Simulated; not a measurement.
# B8La3, PBE: a self-consistent calculation at fixed positions

Program: an electronic-structure code (development build), plane waves with its own PAW datasets. The cell is a crystal's, with a point defect. It was generated, and needn't be a real material.

## Input

Lengths are in Å, energies in eV and positions fractional. Keys for the starting density, mixing and convergence are left out.

```yaml
crystal:
  lattice:
    - [-0.016137, 7.417217, 0.015336]
    - [3.668581, -0.008069, 0.005938]
    - [1.82046, 1.837619, -6.052261]
  atoms:
    - { symbol: B, position: [0.205976, 0.424073, 0.149417] }
    - { symbol: B, position: [0.700908, 0.404191, 0.164781] }
    - { symbol: B, position: [0.080564, 0.635946, 0.674017] }
    - { symbol: B, position: [0.590172, 0.67043, 0.668644] }
    - { symbol: B, position: [0.152297, 0.827858, 0.349028] }
    - { symbol: B, position: [0.668279, 0.861829, 0.333941] }
    - { symbol: B, position: [0.302001, 0.599868, 0.813529] }
    - { symbol: B, position: [0.786377, 0.546744, 0.820079] }
    - { symbol: La, position: [0.002696, 0.039095, 0.002224] }
    - { symbol: La, position: [0.502791, 0.998494, 0.985419] }
    - { symbol: La, position: [0.366264, 0.236872, 0.517705] }
kpoints:
  mp_grid: { grid: [3, 5, 3], shift: [0.0, 0.0, 0.0] }
magnetization:
  spin_polarized: false
scf:
  occupations: { method: fermi_dirac }
  lower_state_search: "off"
hamiltonian:
  pseudopotentials: { kind: paw }
  xc: pbe
basis:
  ecutwfc: 420
```

## Result

- Free energy: -19991.9451 eV per cell, -1817.4496 eV per atom (its zero depends on the PAW datasets)
- Energy extrapolated to zero smearing: -19991.8233 eV per cell
- Valence electrons: 57
- k-points at the start of the run: 23
- Spin: not polarised

Electrons near each atom are the smooth valence density's integral over a sphere (radii in Å: B 1.15, La 1.40). The spheres may overlap, only waves up to 11 Å⁻¹ are summed, and the values aren't ionic charges.

| Atom | Electrons |
|---|---|
| B 1 | 2.59 |
| B 2 | 2.61 |
| B 3 | 2.65 |
| B 4 | 2.67 |
| B 5 | 2.48 |
| B 6 | 2.54 |
| B 7 | 2.82 |
| B 8 | 2.56 |
| La 9 | 8.45 |
| La 10 | 8.47 |
| La 11 | 8.48 |

Long-wave Fourier components of the smooth valence density, as its integral over the cell times exp(-iG·r), in electrons:

| h k l | d, Å | Re | Im |
|---|---|---|---|
| 1 0 0 | 7.101 | -6.00 | -6.34 |
| 0 0 1 | 6.059 | 8.03 | 2.21 |
| 1 0 1 | 5.452 | 5.81 | 4.14 |
| 1 0 -1 | 4.065 | 3.12 | 5.55 |
| 2 0 0 | 3.550 | 4.25 | -1.27 |
| 2 0 1 | 3.542 | 4.46 | -0.09 |
| 0 1 0 | 3.514 | 4.59 | -1.25 |
| 0 1 1 | 3.508 | 4.34 | -2.36 |
| 1 -1 0 | 3.264 | 2.21 | -1.78 |
| 1 1 1 | 3.251 | 4.29 | -5.02 |
| 1 0 2 | 3.132 | -3.25 | -3.64 |
| 1 -1 -1 | 3.049 | -3.13 | 4.31 |
| 1 1 0 | 3.046 | -3.13 | 1.55 |
| 0 0 2 | 3.030 | 6.60 | -0.59 |

This state isn't known to be the ground state.
